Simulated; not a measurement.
# F6CaPb, r2SCAN: a self-consistent calculation at fixed positions

Program: an electronic-structure code (development build), plane waves with its own PAW datasets. The cell is a known structure type with other elements put in, at an estimated volume, with no exact symmetry. It was generated, and needn't be a real material.

## Input

Lengths are in Å, energies in eV and positions fractional. Keys for the starting density, mixing and convergence are left out.

```yaml
crystal:
  lattice:
    - [-0.06858201, 4.24501358, 4.18406639]
    - [4.28618626, -0.12532519, 4.24080957]
    - [4.19132815, 4.20689865, -0.03046607]
  atoms:
    - { symbol: F, position: [0.751743, 0.22722, 0.245742] }
    - { symbol: F, position: [0.256984, 0.766298, 0.235732] }
    - { symbol: F, position: [0.256863, 0.760478, 0.742985] }
    - { symbol: F, position: [0.760698, 0.242623, 0.77669] }
    - { symbol: F, position: [0.283858, 0.257398, 0.741338] }
    - { symbol: F, position: [0.751917, 0.76903, 0.251861] }
    - { symbol: Ca, position: [0.512304, 0.49386, 0.504031] }
    - { symbol: Pb, position: [0.003971, 0.028052, 0.980526] }
kpoints:
  mp_grid: { grid: [4, 4, 4], shift: [0.5, 0.5, 0.5] }
magnetization:
  spin_polarized: false
scf:
  occupations: { method: fermi_dirac }
  lower_state_search: "off"
hamiltonian:
  pseudopotentials: { kind: paw }
  xc: r2scan
basis:
  ecutwfc: 500
```

## Result

- Free energy: -18605.9893 eV per cell, -2325.7487 eV per atom (its zero depends on the PAW datasets)
- Energy extrapolated to zero smearing: -18605.9893 eV per cell
- Valence electrons: 66
- k-points at the start of the run: 32
- Spin: not polarised

Electrons near each atom are the smooth valence density's integral over a sphere (radii in Å: F 0.96, Ca 1.40, Pb 1.40). The spheres may overlap, only waves up to 11 Å⁻¹ are summed, and the values aren't ionic charges.

| Atom | Electrons |
|---|---|
| F 1 | 6.76 |
| F 2 | 6.70 |
| F 3 | 6.71 |
| F 4 | 6.79 |
| F 5 | 6.76 |
| F 6 | 6.72 |
| Ca 7 | 8.81 |
| Pb 8 | 12.15 |

Long-wave Fourier components of the smooth valence density, as its integral over the cell times exp(-iG·r), in electrons:

| h k l | d, Å | Re | Im |
|---|---|---|---|
| 0 1 0 | 5.028 | 5.49 | -1.98 |
| 1 0 0 | 4.939 | 1.41 | 0.42 |
| 0 0 1 | 4.883 | 3.81 | 1.28 |
| 1 1 1 | 4.836 | 4.63 | -0.29 |
| 1 0 1 | 4.286 | 29.3 | 0.33 |
| 0 1 1 | 4.271 | 29.2 | -2.98 |
| 1 1 0 | 4.227 | 28.9 | -0.60 |
| 1 -1 0 | 3.084 | 1.98 | 1.17 |
| 0 1 -1 | 3.041 | 1.87 | -0.76 |
| 1 2 1 | 3.013 | 2.23 | -1.78 |
| 1 0 -1 | 2.996 | 1.95 | 0.58 |
| 2 1 1 | 2.979 | 2.46 | 3.69 |
| 1 1 2 | 2.969 | 2.24 | -1.02 |
| 1 -1 1 | 2.624 | 1.08 | 2.59 |

This state isn't known to be the ground state.
